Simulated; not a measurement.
# Sr2Ti2O6, r2SCAN: a self-consistent calculation at fixed positions

Program: an electronic-structure code (development build), plane waves with its own PAW datasets. The cell matches entry 9006864 of the Crystallography Open Database, at 1.010 times its volume per atom.

## Input

Lengths are in Å, energies in eV and positions fractional. Keys for the starting density, mixing and convergence are left out.

```yaml
crystal:
  lattice:
    - [3.91839174, 3.91839174, 0.0]
    - [3.91839174, -3.91839174, 0.0]
    - [0.0, 0.0, 3.91839174]
  atoms:
    - { symbol: Sr, position: [0.0, 0.5, 0.5] }
    - { symbol: Sr, position: [0.5, 0.0, 0.5] }
    - { symbol: Ti, position: [0.0, 0.0, 0.0] }
    - { symbol: Ti, position: [0.5, 0.5, 0.0] }
    - { symbol: O, position: [0.25, 0.25, 0.0] }
    - { symbol: O, position: [0.75, 0.75, 0.0] }
    - { symbol: O, position: [0.25, 0.75, 0.0] }
    - { symbol: O, position: [0.75, 0.25, 0.0] }
    - { symbol: O, position: [0.0, 0.0, 0.5] }
    - { symbol: O, position: [0.5, 0.5, 0.5] }
kpoints:
  mp_grid: { grid: [3, 3, 5], shift: [0.0, 0.0, 0.0] }
magnetization:
  spin_polarized: true
scf:
  occupations: { method: fermi_dirac }
hamiltonian:
  pseudopotentials: { kind: paw }
  xc: r2scan
basis:
  ecutwfc: 500
```

## Result

- Free energy: -15549.4333 eV per cell, -1554.9433 eV per atom (its zero depends on the PAW datasets)
- Energy extrapolated to zero smearing: -15549.4333 eV per cell
- Valence electrons: 80
- k-points at the start of the run: 9
- Spin: collinear, with every site's spin moment under 0.01 μB

Electrons near each atom are the smooth valence density's integral over a sphere (radii in Å: Sr 1.40, Ti 1.40, O 0.95). The spheres may overlap, only waves up to 11 Å⁻¹ are summed, and the values aren't ionic charges.

| Atom | Electrons |
|---|---|
| Sr 1 | 8.04 |
| Sr 2 | 8.04 |
| Ti 3 | 11.95 |
| Ti 4 | 11.95 |
| O 5 | 5.77 |
| O 6 | 5.77 |
| O 7 | 5.77 |
| O 8 | 5.77 |
| O 9 | 5.77 |
| O 10 | 5.77 |

Long-wave Fourier components of the smooth valence density, as its integral over the cell times exp(-iG·r), in electrons:

| h k l | d, Å | Re | Im |
|---|---|---|---|
| 0 0 1 | 3.918 | 15.2 | 0.00 |
| 1 1 0 | 3.918 | 15.2 | 0.00 |
| 1 -1 0 | 3.918 | 15.2 | 0.00 |
| 0 2 0 | 2.771 | 13.1 | 0.00 |
| 1 1 1 | 2.771 | 13.1 | 0.00 |
| 1 1 -1 | 2.771 | 13.1 | 0.00 |
| 1 -1 1 | 2.771 | 13.1 | 0.00 |
| 1 -1 -1 | 2.771 | 13.1 | 0.00 |
| 2 0 0 | 2.771 | 13.1 | 0.00 |
| 0 2 1 | 2.262 | -16.5 | 0.00 |
| 0 2 -1 | 2.262 | -16.5 | 0.00 |
| 2 0 1 | 2.262 | -16.5 | 0.00 |
| 2 0 -1 | 2.262 | -16.5 | 0.00 |
| 0 0 2 | 1.959 | 31.4 | 0.00 |

This state isn't known to be the ground state.
